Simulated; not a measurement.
# PtBa2OsO6, PBEsol with spin-orbit coupling: a self-consistent calculation at fixed positions

Program: an electronic-structure code (development build), plane waves with its own PAW datasets. The cell is a known structure type with other elements put in, then strained and with its atoms displaced. It was generated, and needn't be a real material.

## Input

Lengths are in Å, energies in eV and positions fractional. Keys for the starting density, mixing and convergence are left out.

```yaml
crystal:
  lattice:
    - [0.115217, 4.068191, 4.174151]
    - [4.200702, 0.045395, 4.243973]
    - [4.272554, 4.209865, -0.026457]
  atoms:
    - { symbol: Pt, position: [0.495373, 0.501473, 0.488263] }
    - { symbol: Ba, position: [0.222262, 0.252468, 0.267645] }
    - { symbol: Ba, position: [0.732432, 0.763041, 0.731799] }
    - { symbol: Os, position: [0.006072, 0.024916, 0.972513] }
    - { symbol: O, position: [0.825319, 0.195894, 0.23372] }
    - { symbol: O, position: [0.22376, 0.783492, 0.208124] }
    - { symbol: O, position: [0.226836, 0.747529, 0.752433] }
    - { symbol: O, position: [0.767093, 0.216017, 0.784501] }
    - { symbol: O, position: [0.258085, 0.181842, 0.772143] }
    - { symbol: O, position: [0.770404, 0.713445, 0.224464] }
kpoints:
  mp_grid: { grid: [4, 4, 4], shift: [0.0, 0.0, 0.5] }
magnetization:
  noncollinear: true
  spin_orbit: true
scf:
  occupations: { method: methfessel_paxton, width: 0.0479 }
hamiltonian:
  pseudopotentials: { kind: paw_fr }
  xc: pbesol
basis:
  ecutwfc: 420
```

## Result

- Free energy: -38796.1169 eV per cell, -3879.6117 eV per atom (its zero depends on the PAW datasets)
- Energy extrapolated to zero smearing: -38796.1168 eV per cell
- Valence electrons: 90
- k-points at the start of the run: 32
- Spin: spinor wavefunctions, with every site's spin moment under 0.01 μB

Electrons near each atom are the smooth valence density's integral over a sphere (radii in Å: Pt 1.40, Ba 1.40, Os 1.40, O 0.95). The spheres may overlap, only waves up to 11 Å⁻¹ are summed, and the values aren't ionic charges.

| Atom | Electrons |
|---|---|
| Pt 1 | 16.80 |
| Ba 2 | 7.38 |
| Ba 3 | 7.37 |
| Os 4 | 16.33 |
| O 5 | 5.70 |
| O 6 | 5.69 |
| O 7 | 5.60 |
| O 8 | 5.75 |
| O 9 | 5.80 |
| O 10 | 5.58 |

Long-wave Fourier components of the smooth valence density, as its integral over the cell times exp(-iG·r), in electrons:

| h k l | d, Å | Re | Im |
|---|---|---|---|
| 0 0 1 | 4.910 | 1.10 | 1.05 |
| 1 1 1 | 4.868 | -0.87 | -1.49 |
| 0 1 0 | 4.796 | 3.06 | -0.95 |
| 1 0 0 | 4.690 | 3.34 | -1.36 |
| 1 1 0 | 4.221 | 24.6 | -4.96 |
| 0 1 1 | 4.176 | 24.2 | 3.12 |
| 1 0 1 | 4.112 | 24.6 | -1.19 |
| 1 1 2 | 2.999 | 17.5 | 4.53 |
| 1 2 1 | 2.985 | 18.9 | -6.80 |
| 0 1 -1 | 2.981 | 18.2 | -5.40 |
| 1 0 -1 | 2.952 | 17.7 | 1.26 |
| 2 1 1 | 2.912 | 16.3 | -0.68 |
| 1 -1 0 | 2.866 | 17.3 | 1.41 |
| 1 1 -1 | 2.557 | 0.45 | -2.71 |

This state isn't known to be the ground state.
